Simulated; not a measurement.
# Sn2Li5, r2SCAN: a self-consistent calculation at fixed positions

Program: an electronic-structure code (development build), plane waves with its own PAW datasets. The cell is strained, with displaced atoms. It was generated, and needn't be a real material.

## Input

Lengths are in Å, energies in eV and positions fractional. Keys for the starting density, mixing and convergence are left out.

```yaml
crystal:
  lattice:
    - [2.288064, 4.083817, -0.073804]
    - [-2.217415, 4.043028, -0.041816]
    - [-0.068158, -2.802037, 6.586859]
  atoms:
    - { symbol: Sn, position: [0.065138, 0.045496, 0.190189] }
    - { symbol: Sn, position: [0.940356, 0.933983, 0.790092] }
    - { symbol: Li, position: [0.520243, 0.455726, 0.516614] }
    - { symbol: Li, position: [0.198485, 0.212332, 0.634084] }
    - { symbol: Li, position: [0.800416, 0.771426, 0.359767] }
    - { symbol: Li, position: [0.329131, 0.375503, 0.047995] }
    - { symbol: Li, position: [0.621838, 0.636631, 0.93981] }
kpoints:
  mp_grid: { grid: [5, 5, 3], shift: [0.5, 0.0, 0.5] }
magnetization:
  spin_polarized: false
scf:
  occupations: { method: fermi_dirac }
  lower_state_search: "off"
hamiltonian:
  pseudopotentials: { kind: paw }
  xc: r2scan
basis:
  ecutwfc: 500
```

## Result

- Free energy: -13105.5315 eV per cell, -1872.2188 eV per atom (its zero depends on the PAW datasets)
- Energy extrapolated to zero smearing: -13105.5140 eV per cell
- Valence electrons: 43
- k-points at the start of the run: 38
- Spin: not polarised

Electrons near each atom are the smooth valence density's integral over a sphere (radii in Å: Sn 1.40, Li 1.40). The spheres may overlap, only waves up to 11 Å⁻¹ are summed, and the values aren't ionic charges.

| Atom | Electrons |
|---|---|
| Sn 1 | 12.41 |
| Sn 2 | 12.44 |
| Li 3 | 2.55 |
| Li 4 | 2.75 |
| Li 5 | 2.73 |
| Li 6 | 2.77 |
| Li 7 | 2.78 |

Long-wave Fourier components of the smooth valence density, as its integral over the cell times exp(-iG·r), in electrons:

| h k l | d, Å | Re | Im |
|---|---|---|---|
| 0 0 1 | 6.546 | 6.52 | 0.86 |
| 1 1 -1 | 4.000 | 14.3 | -0.95 |
| 1 0 0 | 3.871 | 15.0 | -0.44 |
| 0 1 0 | 3.834 | 14.3 | 0.78 |
| 1 1 0 | 3.716 | 11.9 | 0.70 |
| 1 0 -1 | 3.713 | 9.40 | -1.13 |
| 0 1 -1 | 3.635 | 8.37 | 0.81 |
| 0 0 2 | 3.273 | -10.1 | -1.99 |
| 1 1 -2 | 3.174 | -2.25 | 0.85 |
| 0 1 1 | 3.056 | 0.20 | 0.42 |
| 1 0 1 | 3.048 | -0.68 | -1.05 |
| 1 0 -2 | 2.828 | -6.52 | 0.89 |
| 1 1 1 | 2.784 | -4.08 | -0.42 |
| 0 1 -2 | 2.774 | -6.91 | -0.25 |

This state isn't known to be the ground state.
